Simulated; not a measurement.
# Tm2Cs2Se5Zn2, PBE: a self-consistent calculation at fixed positions

Program: an electronic-structure code (development build), plane waves with its own PAW datasets. The cell is a crystal's, with a point defect. It was generated, and needn't be a real material.

## Input

Lengths are in Å, energies in eV and positions fractional. Keys for the starting density, mixing and convergence are left out.

```yaml
crystal:
  lattice:
    - [4.064424, 0.018939, 0.04402]
    - [1.995697, -7.880918, 0.013851]
    - [-0.116036, -0.011155, -10.651018]
  atoms:
    - { symbol: Tm, position: [0.996669, 0.005539, 0.99221] }
    - { symbol: Tm, position: [0.007662, 0.005511, 0.504664] }
    - { symbol: Cs, position: [0.738807, 0.518525, 0.749158] }
    - { symbol: Cs, position: [0.250703, 0.489818, 0.246824] }
    - { symbol: Se, position: [0.375492, 0.227409, 0.942128] }
    - { symbol: Se, position: [0.617639, 0.767387, 0.451339] }
    - { symbol: Se, position: [0.623717, 0.759189, 0.05978] }
    - { symbol: Se, position: [0.044897, 0.894005, 0.754993] }
    - { symbol: Se, position: [0.943554, 0.110121, 0.246174] }
    - { symbol: Zn, position: [0.456818, 0.07993, 0.760122] }
    - { symbol: Zn, position: [0.546329, 0.917997, 0.255136] }
kpoints:
  mp_grid: { grid: [5, 3, 2], shift: [0.5, 0.5, 0.5] }
magnetization:
  spin_polarized: false
scf:
  occupations: { method: fermi_dirac, width: 0.0329 }
  lower_state_search: "off"
hamiltonian:
  pseudopotentials: { kind: paw }
  xc: pbe
basis:
  ecutwfc: 420
```

## Result

- Free energy: -71159.9486 eV per cell, -6469.0862 eV per atom (its zero depends on the PAW datasets)
- Energy extrapolated to zero smearing: -71159.8596 eV per cell
- Valence electrons: 168
- k-points at the start of the run: 15
- Spin: not polarised

Electrons near each atom are the smooth valence density's integral over a sphere (radii in Å: Tm 1.40, Cs 1.40, Se 1.40, Zn 1.40). The spheres may overlap, only waves up to 11 Å⁻¹ are summed, and the values aren't ionic charges.

| Atom | Electrons |
|---|---|
| Tm 1 | 20.97 |
| Tm 2 | 20.86 |
| Cs 3 | 6.68 |
| Cs 4 | 6.69 |
| Se 5 | 15.21 |
| Se 6 | 15.11 |
| Se 7 | 15.08 |
| Se 8 | 15.17 |
| Se 9 | 15.11 |
| Zn 10 | 11.41 |
| Zn 11 | 11.37 |

Long-wave Fourier components of the smooth valence density, as its integral over the cell times exp(-iG·r), in electrons:

| h k l | d, Å | Re | Im |
|---|---|---|---|
| 0 0 1 | 10.649 | 15.6 | -3.19 |
| 0 1 0 | 7.890 | 75.7 | 14.0 |
| 0 1 1 | 6.346 | 7.98 | -12.4 |
| 0 1 -1 | 6.334 | -4.06 | -16.3 |
| 0 0 2 | 5.325 | 10.8 | 10.5 |
| 0 1 2 | 4.418 | 22.7 | 13.8 |
| 0 1 -2 | 4.410 | 3.28 | 5.12 |
| 0 2 0 | 3.945 | 23.0 | -2.36 |
| 1 0 0 | 3.944 | 13.9 | 9.05 |
| 1 1 0 | 3.926 | 11.5 | -10.4 |
| 1 0 -1 | 3.725 | -20.5 | -11.3 |
| 1 1 -1 | 3.709 | 4.04 | 4.71 |
| 0 2 1 | 3.702 | -14.8 | 0.91 |
| 0 2 -1 | 3.697 | -6.57 | -11.1 |

This state isn't known to be the ground state.
